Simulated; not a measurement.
# Nb, PBE: a self-consistent calculation at fixed positions

Program: an electronic-structure code (development build), plane waves with its own PAW datasets. The cell matches entry 4001053 of the Crystallography Open Database, at 0.947 times its volume per atom.

## Input

Lengths are in Å, energies in eV and positions fractional. Keys for the starting density, mixing and convergence are left out.

```yaml
crystal:
  lattice:
    - [-1.637778, 1.637778, 1.637778]
    - [1.637778, -1.637778, 1.637778]
    - [1.637778, 1.637778, -1.637778]
  atoms:
    - { symbol: Nb, position: [0.0, 0.0, 0.0] }
kpoints:
  mp_grid: { grid: [8, 8, 8], shift: [0.0, 0.0, 0.0] }
magnetization:
  spin_polarized: false
scf:
  occupations: { method: fermi_dirac }
  lower_state_search: "off"
hamiltonian:
  pseudopotentials: { kind: paw }
  xc: pbe
basis:
  ecutwfc: 420
```

## Result

- Free energy: -4552.3200 eV per cell, -4552.3200 eV per atom (its zero depends on the PAW datasets)
- Energy extrapolated to zero smearing: -4552.2982 eV per cell
- Valence electrons: 13
- k-points at the start of the run: 29
- Spin: not polarised

Electrons near each atom are the smooth valence density's integral over a sphere (radii in Å: Nb 1.40). The spheres may overlap, only waves up to 11 Å⁻¹ are summed, and the values aren't ionic charges.

| Atom | Electrons |
|---|---|
| Nb 1 | 11.56 |

Long-wave Fourier components of the smooth valence density, as its integral over the cell times exp(-iG·r), in electrons:

| h k l | d, Å | Re | Im |
|---|---|---|---|
| 0 0 1 | 2.316 | 4.78 | 0.00 |
| 0 1 0 | 2.316 | 4.78 | 0.00 |
| 0 1 -1 | 2.316 | 4.78 | 0.00 |
| 1 0 0 | 2.316 | 4.78 | 0.00 |
| 1 0 -1 | 2.316 | 4.78 | 0.00 |
| 1 -1 0 | 2.316 | 4.78 | 0.00 |
| 1 1 -1 | 1.638 | 2.34 | 0.00 |
| 1 -1 1 | 1.638 | 2.34 | 0.00 |
| 1 -1 -1 | 1.638 | 2.34 | 0.00 |
| 0 1 1 | 1.337 | 1.16 | 0.00 |
| 0 1 -2 | 1.337 | 1.16 | 0.00 |
| 0 2 -1 | 1.337 | 1.16 | 0.00 |
| 1 0 1 | 1.337 | 1.16 | 0.00 |
| 1 0 -2 | 1.337 | 1.16 | 0.00 |

This state isn't known to be the ground state.
